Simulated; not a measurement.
# Pd4Sr2, LDA: a self-consistent calculation at fixed positions

Program: an electronic-structure code (development build), plane waves with its own PAW datasets. The cell is a known structure type with other elements put in, at an estimated volume. It was generated, and needn't be a real material.

## Input

Lengths are in Å, energies in eV and positions fractional. Keys for the starting density, mixing and convergence are left out.

```yaml
crystal:
  lattice:
    - [0.0, 3.85126434, 3.85126434]
    - [3.85126434, 0.0, 3.85126434]
    - [3.85126434, 3.85126434, 0.0]
  atoms:
    - { symbol: Pd, position: [0.625, 0.625, 0.625] }
    - { symbol: Pd, position: [0.125, 0.625, 0.625] }
    - { symbol: Pd, position: [0.625, 0.625, 0.125] }
    - { symbol: Pd, position: [0.625, 0.125, 0.625] }
    - { symbol: Sr, position: [0.0, 0.0, 0.0] }
    - { symbol: Sr, position: [0.25, 0.25, 0.25] }
kpoints:
  mp_grid: { grid: [4, 4, 4], shift: [0.0, 0.0, 0.0] }
magnetization:
  spin_polarized: false
scf:
  occupations: { method: fermi_dirac }
  lower_state_search: "off"
hamiltonian:
  pseudopotentials: { kind: paw }
  xc: lda
basis:
  ecutwfc: 420
```

## Result

- Free energy: -34271.0462 eV per cell, -5711.8410 eV per atom (its zero depends on the PAW datasets)
- Energy extrapolated to zero smearing: -34271.0029 eV per cell
- Valence electrons: 92
- k-points at the start of the run: 8
- Spin: not polarised

Electrons near each atom are the smooth valence density's integral over a sphere (radii in Å: Pd 1.40, Sr 1.40). The spheres may overlap, only waves up to 11 Å⁻¹ are summed, and the values aren't ionic charges.

| Atom | Electrons |
|---|---|
| Pd 1 | 17.38 |
| Pd 2 | 17.38 |
| Pd 3 | 17.38 |
| Pd 4 | 17.38 |
| Sr 5 | 8.17 |
| Sr 6 | 8.17 |

Long-wave Fourier components of the smooth valence density, as its integral over the cell times exp(-iG·r), in electrons:

| h k l | d, Å | Re | Im |
|---|---|---|---|
| 0 1 0 | 4.447 | -14.1 | 14.1 |
| 1 0 0 | 4.447 | -14.1 | 14.1 |
| 1 1 1 | 4.447 | -14.1 | -14.1 |
| 0 0 1 | 4.447 | -14.1 | 14.1 |
| 1 2 1 | 2.723 | 8.07 | 0.00 |
| 2 1 1 | 2.723 | 8.07 | 0.00 |
| 0 1 -1 | 2.723 | 8.07 | 0.00 |
| 1 0 -1 | 2.723 | 8.07 | 0.00 |
| 1 1 2 | 2.723 | 8.07 | 0.00 |
| 1 -1 0 | 2.723 | 8.07 | 0.00 |
| 0 2 1 | 2.322 | 16.0 | 16.0 |
| 1 2 0 | 2.322 | 16.0 | 16.0 |
| 1 2 2 | 2.322 | 16.0 | -16.0 |
| 1 -1 1 | 2.322 | 16.0 | -16.0 |

This state isn't known to be the ground state.
